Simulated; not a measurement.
# YSbNi, PBE0: a self-consistent calculation at fixed positions

Program: an electronic-structure code (development build), plane waves with its own PAW datasets. The cell matches entry 1523479 of the Crystallography Open Database, at 1.017 times its volume per atom.

## Input

Lengths are in Å, energies in eV and positions fractional. Keys for the starting density, mixing and convergence are left out.

```yaml
crystal:
  lattice:
    - [0.0, 3.173799, 3.173799]
    - [3.173799, 0.0, 3.173799]
    - [3.173799, 3.173799, 0.0]
  atoms:
    - { symbol: "Y", position: [0.5, 0.5, 0.5] }
    - { symbol: Sb, position: [0.0, 0.0, 0.0] }
    - { symbol: Ni, position: [0.25, 0.25, 0.25], spin: 2.0 }
kpoints:
  mp_grid: { grid: [3, 3, 3], shift: [0, 0, 0] }
magnetization:
  spin_polarized: true
scf:
  occupations: { method: fermi_dirac, width: 0.0529 }
hamiltonian:
  pseudopotentials: { kind: paw }
  xc: pbe0
basis:
  ecutwfc: 420
```

## Result

The hybrid ran on the mesh above. Its free energy and density were then corrected to a 5×5×5 mesh, by adding the change that a PBE run showed between the two meshes.

- Free energy: -16179.7961 eV per cell, -5393.2654 eV per atom (its zero depends on the PAW datasets)
- Valence electrons: 44
- k-points at the start of the run: 4
- Spin: collinear, with every site's spin moment under 0.01 μB

Electrons near each atom are the smooth valence density's integral over a sphere (radii in Å: Y 1.40, Sb 1.40, Ni 1.38). The spheres may overlap, only waves up to 11 Å⁻¹ are summed, and the values aren't ionic charges.

| Atom | Electrons |
|---|---|
| Y 1 | 8.94 |
| Sb 2 | 13.26 |
| Ni 3 | 17.85 |

Long-wave Fourier components of the smooth valence density, as its integral over the cell times exp(-iG·r), in electrons:

| h k l | d, Å | Re | Im |
|---|---|---|---|
| 1 1 1 | 3.665 | 3.92 | 15.0 |
| 0 0 1 | 3.665 | 3.92 | -15.0 |
| 0 1 0 | 3.665 | 3.92 | -15.0 |
| 1 0 0 | 3.665 | 3.92 | -15.0 |
| 0 1 1 | 3.174 | 0.79 | 0.00 |
| 1 0 1 | 3.174 | 0.79 | 0.00 |
| 1 1 0 | 3.174 | 0.79 | 0.00 |
| 1 1 2 | 2.244 | 21.6 | 0.00 |
| 1 2 1 | 2.244 | 21.6 | 0.00 |
| 1 -1 0 | 2.244 | 21.6 | 0.00 |
| 2 1 1 | 2.244 | 21.6 | 0.00 |
| 0 1 -1 | 2.244 | 21.6 | 0.00 |
| 1 0 -1 | 2.244 | 21.6 | 0.00 |
| 0 1 2 | 1.914 | 2.92 | 10.1 |

This state isn't known to be the ground state.
